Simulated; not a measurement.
# AgTe, r2SCAN: a self-consistent calculation at fixed positions

Program: an electronic-structure code (development build), plane waves with its own PAW datasets. The cell is a known structure type with other elements put in, then strained and with its atoms displaced. It was generated, and needn't be a real material.

## Input

Lengths are in Å, energies in eV and positions fractional. Keys for the starting density, mixing and convergence are left out.

```yaml
crystal:
  lattice:
    - [0.074896, 3.078239, 3.08617]
    - [3.274921, 0.030992, 3.130075]
    - [3.274087, 3.12131, 0.031826]
  atoms:
    - { symbol: Ag, position: [0.010018, 0.902537, 0.052786] }
    - { symbol: Te, position: [0.515312, 0.499381, 0.513715] }
kpoints:
  mp_grid: { grid: [5, 5, 5], shift: [0.0, 0.5, 0.5] }
magnetization:
  spin_polarized: false
scf:
  occupations: { method: gaussian, width: 0.0128 }
  lower_state_search: "off"
hamiltonian:
  pseudopotentials: { kind: paw }
  xc: r2scan
basis:
  ecutwfc: 500
```

## Result

- Free energy: -14598.3453 eV per cell, -7299.1726 eV per atom (its zero depends on the PAW datasets)
- Energy extrapolated to zero smearing: -14598.3451 eV per cell
- Valence electrons: 35
- k-points at the start of the run: 63
- Spin: not polarised

Electrons near each atom are the smooth valence density's integral over a sphere (radii in Å: Ag 1.40, Te 1.40). The spheres may overlap, only waves up to 11 Å⁻¹ are summed, and the values aren't ionic charges.

| Atom | Electrons |
|---|---|
| Ag 1 | 17.86 |
| Te 2 | 13.96 |

Long-wave Fourier components of the smooth valence density, as the integral over the cell of the density times exp(-iG·r), in electrons:

| h k l | d, Å | Re | Im |
|---|---|---|---|
| 1 1 1 | 3.672 | 3.19 | 5.04 |
| 0 1 0 | 3.626 | 0.77 | 8.14 |
| 0 0 1 | 3.624 | 2.61 | -3.70 |
| 1 0 0 | 3.559 | 3.36 | 0.15 |
| 0 1 1 | 3.236 | 22.6 | 2.88 |
| 1 1 0 | 3.091 | 20.5 | 5.90 |
| 1 0 1 | 3.084 | 21.2 | -6.69 |
| 1 2 1 | 2.263 | 13.5 | 6.05 |
| 1 1 2 | 2.259 | 16.4 | -2.93 |
| 1 0 -1 | 2.209 | 16.0 | 2.48 |
| 1 -1 0 | 2.207 | 14.2 | -6.64 |
| 0 1 -1 | 2.188 | 12.2 | 8.25 |
| 2 1 1 | 2.179 | 15.7 | -0.35 |
| 1 2 2 | 1.960 | 1.58 | 5.42 |

This state isn't known to be the ground state.
